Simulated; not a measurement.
# CrO2Li, r2SCANh: a self-consistent calculation at fixed positions

Program: an electronic-structure code (development build), plane waves with its own PAW datasets. The cell is a known structure type with other elements put in, at an estimated volume. It was generated, and needn't be a real material.

## Input

Lengths are in Å, energies in eV and positions fractional. Keys for the starting density, mixing and convergence are left out.

```yaml
crystal:
  lattice:
    - [2.823107, 0.0, 0.0]
    - [-1.411554, 0.814963, 4.899837]
    - [1.411554, -2.444889, 0.0]
  atoms:
    - { symbol: Cr, position: [0.5, 0.5, 0.5], spin: 3.0 }
    - { symbol: O, position: [0.2418, 0.7254, 0.2418] }
    - { symbol: O, position: [0.7582, 0.2746, 0.7582] }
    - { symbol: Li, position: [0.0, 0.0, 0.0] }
kpoints:
  mp_grid: { grid: [5, 2, 5], shift: [0, 0, 0] }
magnetization:
  spin_polarized: true
scf:
  occupations: { method: fermi_dirac }
hamiltonian:
  pseudopotentials: { kind: paw }
  xc: r2scanh
basis:
  ecutwfc: 500
```

## Result

The hybrid ran on the mesh above. Its free energy and density were then corrected to a 7×4×7 mesh, by adding the change that an r2SCAN run showed between the two meshes.

- Free energy: -4728.5126 eV per cell, -1182.1281 eV per atom (its zero depends on the PAW datasets)
- Valence electrons: 29
- k-points at the start of the run: 18
- Spin: collinear
- Total spin moment of the cell: about 3.0 μB

Electrons near each atom are the smooth valence density's integral over a sphere (radii in Å: Cr 1.40, O 0.95, Li 1.40). The spheres may overlap, only waves up to 11 Å⁻¹ are summed, and the values aren't ionic charges. The spin moments are the program's own, from other spheres that don't overlap.

| Atom | Electrons | Spin moment, μB |
|---|---|---|
| Cr 1 | 14.39 | 2.42 |
| O 2 | 5.84 | 0.05 |
| O 3 | 5.84 | 0.05 |
| Li 4 | 3.37 | 0.00 |

Long-wave Fourier components of the smooth valence density, as its integral over the cell times exp(-iG·r), in electrons:

| h k l | d, Å | Re | Im |
|---|---|---|---|
| 0 1 0 | 4.900 | -11.0 | 0.00 |
| 0 2 0 | 2.450 | 2.34 | 0.00 |
| 0 0 1 | 2.412 | -5.88 | 0.00 |
| 1 -1 1 | 2.412 | -5.88 | 0.00 |
| 1 0 0 | 2.412 | -5.88 | 0.00 |
| 0 1 -1 | 2.320 | 2.00 | 0.00 |
| 1 0 1 | 2.320 | 2.00 | 0.00 |
| 1 -1 0 | 2.320 | 2.00 | 0.00 |
| 0 1 1 | 2.036 | 14.4 | 0.00 |
| 1 1 0 | 2.036 | 14.4 | 0.00 |
| 1 -2 1 | 2.036 | 14.4 | 0.00 |
| 0 2 -1 | 1.880 | -3.34 | 0.00 |
| 1 1 1 | 1.880 | -3.34 | 0.00 |
| 1 -2 0 | 1.880 | -3.34 | 0.00 |

This state isn't known to be the ground state. A hybrid can settle in a wrong state on a partly filled d or f shell, so these values are doubtful.
